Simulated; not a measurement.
# Zn4Ca2Sb4, PBE: a self-consistent calculation at fixed positions

Program: an electronic-structure code (development build), plane waves with its own PAW datasets. The cell is disordered. It was generated, and needn't be a real material.

## Input

Lengths are in Å, energies in eV and positions fractional. Keys for the starting density, mixing and convergence are left out.

```yaml
crystal:
  lattice:
    - [5.905482, -0.896622, -0.424751]
    - [0.063697, 6.493719, 0.03114]
    - [-0.853118, 0.575087, 7.642408]
  atoms:
    - { symbol: Zn, position: [0.945121, 0.461465, 0.922484] }
    - { symbol: Zn, position: [0.266036, 0.372267, 0.527825] }
    - { symbol: Zn, position: [0.097439, 0.169875, 0.203189] }
    - { symbol: Zn, position: [0.931121, 0.035576, 0.603857] }
    - { symbol: Ca, position: [0.711823, 0.87376, 0.951314] }
    - { symbol: Ca, position: [0.787716, 0.556726, 0.502668] }
    - { symbol: Sb, position: [0.340851, 0.830789, 0.568332] }
    - { symbol: Sb, position: [0.288621, 0.714099, 0.179961] }
    - { symbol: Sb, position: [0.595985, 0.127621, 0.278122] }
    - { symbol: Sb, position: [0.444322, 0.385613, 0.928886] }
kpoints:
  mp_grid: { grid: [3, 3, 3], shift: [0.5, 0.5, 0.5] }
magnetization:
  spin_polarized: false
scf:
  occupations: { method: fermi_dirac }
  lower_state_search: "off"
hamiltonian:
  pseudopotentials: { kind: paw }
  xc: pbe
basis:
  ecutwfc: 420
```

## Result

- Free energy: -42848.2301 eV per cell, -4284.8230 eV per atom (its zero depends on the PAW datasets)
- Energy extrapolated to zero smearing: -42848.1423 eV per cell
- Valence electrons: 128
- k-points at the start of the run: 14
- Spin: not polarised

Electrons near each atom are the smooth valence density's integral over a sphere (radii in Å: Zn 1.40, Ca 1.40, Sb 1.40). The spheres may overlap, only waves up to 11 Å⁻¹ are summed, and the values aren't ionic charges.

| Atom | Electrons |
|---|---|
| Zn 1 | 11.00 |
| Zn 2 | 10.98 |
| Zn 3 | 10.95 |
| Zn 4 | 10.98 |
| Ca 5 | 8.36 |
| Ca 6 | 8.34 |
| Sb 7 | 13.00 |
| Sb 8 | 12.97 |
| Sb 9 | 13.03 |
| Sb 10 | 12.96 |

Long-wave Fourier components of the smooth valence density, as its integral over the cell times exp(-iG·r), in electrons:

| h k l | d, Å | Re | Im |
|---|---|---|---|
| 0 0 1 | 7.559 | -3.87 | -7.98 |
| 0 1 0 | 6.421 | -1.56 | -7.41 |
| 1 0 0 | 5.830 | -4.87 | -13.2 |
| 1 0 -1 | 5.086 | 5.70 | 0.77 |
| 0 1 1 | 5.027 | -17.7 | -13.8 |
| 0 1 -1 | 4.771 | -6.78 | 6.98 |
| 1 -1 0 | 4.621 | -2.89 | 14.3 |
| 1 -1 -1 | 4.308 | -2.00 | -13.5 |
| 1 0 1 | 4.257 | -10.3 | 12.6 |
| 1 1 0 | 4.065 | 4.02 | 2.78 |
| 0 0 2 | 3.780 | 17.6 | -10.5 |
| 1 1 -1 | 3.728 | -5.43 | 10.8 |
| 1 -1 1 | 3.657 | 1.53 | 12.7 |
| 1 0 -2 | 3.473 | 21.1 | 12.6 |

This state isn't known to be the ground state.
